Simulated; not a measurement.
# ZnCu2Se4, r2SCAN with spin-orbit coupling: a self-consistent calculation at fixed positions

Program: an electronic-structure code (development build), plane waves with its own PAW datasets. The cell is a known structure type with other elements put in, at an estimated volume. It was generated, and needn't be a real material.

## Input

Lengths are in Å, energies in eV and positions fractional. Keys for the starting density, mixing and convergence are left out.

```yaml
crystal:
  lattice:
    - [0.0, 5.451979, 0.0]
    - [5.451979, 0.0, 0.0]
    - [2.72599, 2.72599, -5.399471]
  atoms:
    - { symbol: Zn, position: [0.0, 0.0, 0.0] }
    - { symbol: Cu, position: [0.75, 0.25, 0.5], spin: 1, spin_axis: [-0.19409, 0.38125, 0.90387] }
    - { symbol: Se, position: [0.38, 0.39, 0.74] }
    - { symbol: Se, position: [0.61, 0.12, 0.26] }
    - { symbol: Se, position: [0.88, 0.87, 0.74] }
    - { symbol: Se, position: [0.13, 0.62, 0.26] }
    - { symbol: Cu, position: [0.5, 0.5, 0.0], spin: 1, spin_axis: [-0.19409, 0.38125, 0.90387] }
kpoints:
  mp_grid: { grid: [4, 4, 4], shift: [0.0, 0.0, 0.0] }
magnetization:
  noncollinear: true
  spin_orbit: true
scf:
  occupations: { method: gaussian, width: 0.0235 }
hamiltonian:
  pseudopotentials: { kind: paw_fr }
  xc: r2scan
basis:
  ecutwfc: 500
```

## Result

- Free energy: -38482.8315 eV per cell, -5497.5474 eV per atom (its zero depends on the PAW datasets)
- Energy extrapolated to zero smearing: -38482.8303 eV per cell
- Valence electrons: 114
- k-points at the start of the run: 64
- Spin: spinor wavefunctions
- Total spin moment of the cell: about (0.0, 0.1, 0.1) μB

Electrons near each atom are the smooth valence density's integral over a sphere (radii in Å: Zn 1.40, Cu 1.40, Se 1.40). The spheres may overlap, only waves up to 11 Å⁻¹ are summed, and the values aren't ionic charges. The spin moments are the program's own, under a smooth weight round each atom that overlaps its neighbours', so an atom can show some of a neighbour's spin and they needn't add up to the total.

| Atom | Electrons | Spin moment (x, y, z), μB |
|---|---|---|
| Zn 1 | 11.44 | 0.00, 0.00, 0.00 |
| Cu 2 | 18.68 | 0.00, 0.01, 0.01 |
| Se 3 | 15.01 | 0.00, 0.01, 0.01 |
| Se 4 | 15.01 | 0.00, 0.01, 0.01 |
| Se 5 | 15.01 | 0.00, 0.01, 0.01 |
| Se 6 | 15.01 | 0.00, 0.01, 0.01 |
| Cu 7 | 18.70 | 0.00, 0.00, 0.01 |

Long-wave Fourier components of the smooth valence density, as its integral over the cell times exp(-iG·r), in electrons:

| h k l | d, Å | Re | Im |
|---|---|---|---|
| 0 0 1 | 5.399 | 6.97 | 0.00 |
| 0 1 1 | 4.867 | -7.87 | 15.6 |
| 1 0 1 | 4.867 | -7.87 | -15.6 |
| 0 1 0 | 4.867 | -7.87 | -15.6 |
| 1 0 0 | 4.867 | -7.87 | 15.6 |
| 1 -1 0 | 3.855 | 9.39 | 0.00 |
| 1 1 1 | 3.855 | 9.39 | 0.00 |
| 1 1 2 | 3.138 | 38.2 | -44.5 |
| 1 -1 1 | 3.138 | 38.2 | 44.5 |
| 1 -1 -1 | 3.138 | 38.2 | -44.5 |
| 1 1 0 | 3.138 | 38.2 | 44.5 |
| 0 1 2 | 3.004 | -5.03 | -15.3 |
| 1 0 2 | 3.004 | -5.03 | 15.3 |
| 0 1 -1 | 3.004 | -5.03 | 15.3 |

This state isn't known to be the ground state.
